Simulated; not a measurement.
# Cs2P10, a composed functional: a self-consistent calculation at fixed positions

Program: an electronic-structure code (development build), plane waves with its own PAW datasets. The cell is a known structure type with other elements put in, then strained and with its atoms displaced. It was generated, and needn't be a real material.

## Input

Lengths are in Å, energies in eV and positions fractional. Keys for the starting density, mixing and convergence are left out.

```yaml
crystal:
  lattice:
    - [-0.022662, 4.999857, 0.006076]
    - [8.518558, -0.038797, -0.040249]
    - [4.281047, 2.471976, -7.006486]
  atoms:
    - { symbol: Cs, position: [0.024434, 0.794173, 0.411629] }
    - { symbol: Cs, position: [0.944636, 0.251469, 0.539978] }
    - { symbol: P, position: [0.300961, 0.057493, 0.89305] }
    - { symbol: P, position: [0.743231, 0.981948, 0.07255] }
    - { symbol: P, position: [0.848858, 0.700474, 0.876383] }
    - { symbol: P, position: [0.804611, 0.42934, 0.867064] }
    - { symbol: P, position: [0.245991, 0.605422, 0.115658] }
    - { symbol: P, position: [0.251901, 0.276659, 0.104929] }
    - { symbol: P, position: [0.380922, 0.439717, 0.722857] }
    - { symbol: P, position: [0.383487, 0.857237, 0.723656] }
    - { symbol: P, position: [0.599562, 0.163484, 0.245832] }
    - { symbol: P, position: [0.681195, 0.595254, 0.261523] }
kpoints:
  mp_grid: { grid: [4, 3, 3], shift: [0.0, 0.5, 0.0] }
magnetization:
  spin_polarized: false
scf:
  occupations: { method: fermi_dirac, width: 0.0278 }
  lower_state_search: "off"
hamiltonian:
  pseudopotentials: { kind: paw }
  xc: { exchange: r2scan, correlation: pbesol }
basis:
  ecutwfc: 500
```

## Result

- Free energy: -19001.1097 eV per cell, -1583.4258 eV per atom (its zero depends on the PAW datasets)
- Energy extrapolated to zero smearing: -19001.0986 eV per cell
- Valence electrons: 68
- k-points at the start of the run: 19
- Spin: not polarised

Electrons near each atom are the smooth valence density's integral over a sphere (radii in Å: Cs 1.40, P 1.39). The spheres may overlap, only waves up to 11 Å⁻¹ are summed, and the values aren't ionic charges.

| Atom | Electrons |
|---|---|
| Cs 1 | 6.74 |
| Cs 2 | 6.72 |
| P 3 | 4.04 |
| P 4 | 4.06 |
| P 5 | 4.20 |
| P 6 | 4.23 |
| P 7 | 4.04 |
| P 8 | 4.22 |
| P 9 | 4.06 |
| P 10 | 4.04 |
| P 11 | 4.22 |
| P 12 | 4.07 |

Long-wave Fourier components of the smooth valence density, as its integral over the cell times exp(-iG·r), in electrons:

| h k l | d, Å | Re | Im |
|---|---|---|---|
| 0 1 1 | 7.305 | 0.65 | -1.37 |
| 0 1 0 | 7.244 | -1.64 | -0.12 |
| 0 0 1 | 6.989 | 4.46 | -0.66 |
| 1 0 0 | 4.711 | 3.60 | 0.88 |
| 1 0 1 | 4.704 | -4.16 | -1.98 |
| 1 -1 0 | 4.329 | -0.42 | -3.17 |
| 1 1 1 | 4.295 | 1.77 | 1.61 |
| 0 2 1 | 4.259 | 1.18 | -1.23 |
| 0 1 2 | 4.104 | -3.17 | -2.03 |
| 0 1 -1 | 4.072 | -1.20 | 0.99 |
| 1 -1 -1 | 3.692 | 1.56 | 0.43 |
| 1 -1 1 | 3.669 | 1.64 | -2.18 |
| 1 1 2 | 3.664 | 2.88 | -1.97 |
| 1 1 0 | 3.655 | -0.87 | 0.77 |

This state isn't known to be the ground state.
